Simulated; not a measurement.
# C2Rb2Pd, a composed functional: a self-consistent calculation at fixed positions

Program: an electronic-structure code (development build), plane waves with its own PAW datasets. The cell is strained, with displaced atoms. It was generated, and needn't be a real material.

## Input

Lengths are in Å, energies in eV and positions fractional. Keys for the starting density, mixing and convergence are left out.

```yaml
crystal:
  lattice:
    - [2.617045, 4.636484, 0.008832]
    - [-2.742569, 4.708955, 0.047521]
    - [-0.038189, 0.032115, 5.183523]
  atoms:
    - { symbol: C, position: [0.027143, 0.989684, 0.366701] }
    - { symbol: C, position: [0.980739, 0.999649, 0.637557] }
    - { symbol: Rb, position: [0.369187, 0.307543, 0.271748] }
    - { symbol: Rb, position: [0.657275, 0.675966, 0.712746] }
    - { symbol: Pd, position: [0.981075, 0.013839, 0.008373] }
kpoints:
  mp_grid: { grid: [4, 4, 4], shift: [0.5, 0.5, 0.0] }
magnetization:
  spin_polarized: false
scf:
  occupations: { method: cold, width: 0.0204 }
  lower_state_search: "off"
hamiltonian:
  pseudopotentials: { kind: paw }
  xc: { exchange: { slater: 0.79, rpbe: 0.21 }, correlation: pbe }
basis:
  ecutwfc: 420
```

## Result

- Free energy: -13630.5211 eV per cell, -2726.1042 eV per atom (its zero depends on the PAW datasets)
- Energy extrapolated to zero smearing: -13630.5211 eV per cell
- Valence electrons: 44
- k-points at the start of the run: 32
- Spin: not polarised

Electrons near each atom are the smooth valence density's integral over a sphere (radii in Å: C 1.06, Rb 1.40, Pd 1.40). The spheres may overlap, only waves up to 11 Å⁻¹ are summed, and the values aren't ionic charges.

| Atom | Electrons |
|---|---|
| C 1 | 4.01 |
| C 2 | 3.95 |
| Rb 3 | 7.47 |
| Rb 4 | 7.46 |
| Pd 5 | 17.77 |

Long-wave Fourier components of the smooth valence density, as its integral over the cell times exp(-iG·r), in electrons:

| h k l | d, Å | Re | Im |
|---|---|---|---|
| 0 0 1 | 5.183 | 8.55 | -0.88 |
| 0 1 0 | 4.702 | 16.4 | -1.34 |
| 1 1 0 | 4.671 | 15.5 | 0.72 |
| 1 0 0 | 4.595 | 13.6 | 2.24 |
| 0 1 1 | 3.515 | 1.24 | -2.70 |
| 1 1 1 | 3.491 | 18.4 | -0.09 |
| 0 1 -1 | 3.451 | 18.8 | -0.58 |
| 1 1 -1 | 3.449 | 2.17 | 1.63 |
| 1 0 -1 | 3.449 | 18.4 | 1.09 |
| 1 0 1 | 3.427 | 2.34 | 1.21 |
| 1 2 0 | 2.724 | 21.7 | -0.27 |
| 1 -1 0 | 2.679 | 20.8 | 1.02 |
| 2 1 0 | 2.662 | 20.8 | 0.73 |
| 0 0 2 | 2.591 | 3.42 | -1.68 |

This state isn't known to be the ground state.
